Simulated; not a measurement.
# As2Li2Be2Ru4Sb4, PBE: a self-consistent calculation at fixed positions

Program: an electronic-structure code (development build), plane waves with its own PAW datasets. The cell is a stack of two films. It was generated, and needn't be a real material.

## Input

Lengths are in Å, energies in eV and positions fractional. Keys for the starting density, mixing and convergence are left out.

```yaml
crystal:
  lattice:
    - [6.308389, -0.110349, -0.083596]
    - [0.064244, -3.495255, 0.06968]
    - [-0.134912, -0.193156, 10.310984]
  atoms:
    - { symbol: As, position: [0.340883, 0.062582, 0.104112] }
    - { symbol: As, position: [0.772214, 0.534242, 0.259772] }
    - { symbol: Li, position: [0.932635, 0.059802, 0.071097] }
    - { symbol: Li, position: [0.205377, 0.490801, 0.252196] }
    - { symbol: Be, position: [0.548079, 0.578338, 0.078715] }
    - { symbol: Be, position: [0.549981, 0.061126, 0.261604] }
    - { symbol: Ru, position: [0.025546, 0.075495, 0.590657] }
    - { symbol: Ru, position: [0.491917, 0.598293, 0.869899] }
    - { symbol: Ru, position: [0.080472, 0.08562, 0.876688] }
    - { symbol: Ru, position: [0.624404, 0.559301, 0.60745] }
    - { symbol: Sb, position: [0.390769, 0.081411, 0.724208] }
    - { symbol: Sb, position: [0.905648, 0.563965, 0.775317] }
    - { symbol: Sb, position: [0.740724, 0.016964, 0.41334] }
    - { symbol: Sb, position: [0.206966, 0.487671, 0.48419] }
kpoints:
  mp_grid: { grid: [3, 5, 2], shift: [0.0, 0.0, 0.5] }
magnetization:
  spin_polarized: false
scf:
  occupations: { method: fermi_dirac }
  lower_state_search: "off"
hamiltonian:
  pseudopotentials: { kind: paw }
  xc: pbe
basis:
  ecutwfc: 420
```

## Result

- Free energy: -59749.8313 eV per cell, -4267.8451 eV per atom (its zero depends on the PAW datasets)
- Energy extrapolated to zero smearing: -59749.6864 eV per cell
- Valence electrons: 164
- k-points at the start of the run: 15
- Spin: not polarised

Electrons near each atom are the smooth valence density's integral over a sphere (radii in Å: As 1.40, Li 1.40, Be 1.31, Ru 1.40, Sb 1.40). The spheres may overlap, only waves up to 11 Å⁻¹ are summed, and the values aren't ionic charges.

| Atom | Electrons |
|---|---|
| As 1 | 14.40 |
| As 2 | 14.69 |
| Li 3 | 2.95 |
| Li 4 | 3.10 |
| Be 5 | 2.36 |
| Be 6 | 2.91 |
| Ru 7 | 15.84 |
| Ru 8 | 15.47 |
| Ru 9 | 15.69 |
| Ru 10 | 15.43 |
| Sb 11 | 13.79 |
| Sb 12 | 13.87 |
| Sb 13 | 13.78 |
| Sb 14 | 13.65 |

Long-wave Fourier components of the smooth valence density, as its integral over the cell times exp(-iG·r), in electrons:

| h k l | d, Å | Re | Im |
|---|---|---|---|
| 0 0 1 | 10.302 | -15.2 | 29.1 |
| 1 0 0 | 6.303 | 0.31 | 1.06 |
| 1 0 -1 | 5.444 | -20.1 | -18.5 |
| 1 0 1 | 5.312 | 2.44 | -12.1 |
| 0 0 2 | 5.151 | -8.48 | 1.12 |
| 1 0 -2 | 4.043 | 12.7 | -22.4 |
| 1 0 2 | 3.936 | -4.88 | -7.97 |
| 0 1 0 | 3.492 | -1.21 | -5.80 |
| 0 0 3 | 3.434 | -19.8 | 5.82 |
| 0 1 1 | 3.347 | 7.62 | 0.44 |
| 0 1 -1 | 3.268 | 9.31 | 0.80 |
| 2 0 0 | 3.152 | -0.10 | 2.75 |
| 1 1 0 | 3.103 | -5.91 | -28.5 |
| 1 0 -3 | 3.051 | 3.91 | 7.52 |

This state isn't known to be the ground state.
